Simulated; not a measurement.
# TbB6, PBE: a self-consistent calculation at fixed positions

Program: an electronic-structure code (development build), plane waves with its own PAW datasets. The cell is a known structure type with other elements put in, then strained and with its atoms displaced. It was generated, and needn't be a real material.

## Input

Lengths are in Å, energies in eV and positions fractional. Keys for the starting density, mixing and convergence are left out.

```yaml
crystal:
  lattice:
    - [4.132728, 0.000162, 0.001555]
    - [0.000162, 4.121373, 0.014067]
    - [0.001555, 0.014067, 4.132498]
  atoms:
    - { symbol: Tb, position: [0.992557, 0.976677, 0.977866] }
    - { symbol: B, position: [0.523862, 0.450373, 0.167809] }
    - { symbol: B, position: [0.492546, 0.475167, 0.72524] }
    - { symbol: B, position: [0.19692, 0.526781, 0.482915] }
    - { symbol: B, position: [0.787105, 0.507562, 0.565618] }
    - { symbol: B, position: [0.467196, 0.195789, 0.512008] }
    - { symbol: B, position: [0.518645, 0.792924, 0.491199] }
kpoints:
  mp_grid: { grid: [4, 5, 4], shift: [0.5, 0.0, 0.5] }
magnetization:
  spin_polarized: false
scf:
  occupations: { method: fermi_dirac }
  lower_state_search: "off"
hamiltonian:
  pseudopotentials: { kind: paw }
  xc: pbe
basis:
  ecutwfc: 420
```

## Result

- Free energy: -10874.0216 eV per cell, -1553.4317 eV per atom (its zero depends on the PAW datasets)
- Energy extrapolated to zero smearing: -10873.6080 eV per cell
- Valence electrons: 37
- k-points at the start of the run: 40
- Spin: not polarised

Electrons near each atom are the smooth valence density's integral over a sphere (radii in Å: Tb 1.40, B 1.15). The spheres may overlap, only waves up to 11 Å⁻¹ are summed, and the values aren't ionic charges.

| Atom | Electrons |
|---|---|
| Tb 1 | 16.81 |
| B 2 | 3.06 |
| B 3 | 4.46 |
| B 4 | 3.56 |
| B 5 | 3.83 |
| B 6 | 3.78 |
| B 7 | 3.67 |

Long-wave Fourier components of the smooth valence density, as the integral over the cell of the density times exp(-iG·r), in electrons:

| h k l | d, Å | Re | Im |
|---|---|---|---|
| 1 0 0 | 4.133 | 7.19 | 0.76 |
| 0 0 1 | 4.132 | 6.77 | 2.93 |
| 0 1 0 | 4.121 | 7.23 | 1.62 |
| 0 1 1 | 2.928 | 12.4 | 1.97 |
| 1 0 1 | 2.923 | 12.4 | 2.16 |
| 1 0 -1 | 2.921 | 13.3 | -0.55 |
| 1 1 0 | 2.918 | 12.1 | 2.67 |
| 1 -1 0 | 2.918 | 12.6 | -2.10 |
| 0 1 -1 | 2.908 | 12.7 | 0.32 |
| 1 1 1 | 2.390 | 10.9 | 3.27 |
| 1 -1 -1 | 2.389 | 10.0 | -2.67 |
| 1 -1 1 | 2.379 | 11.0 | 0.56 |
| 1 1 -1 | 2.378 | 10.7 | 0.41 |
| 2 0 0 | 2.066 | 9.43 | 0.64 |

This state isn't known to be the ground state. Spin polarisation was switched off, and a magnetic state may lie much lower.
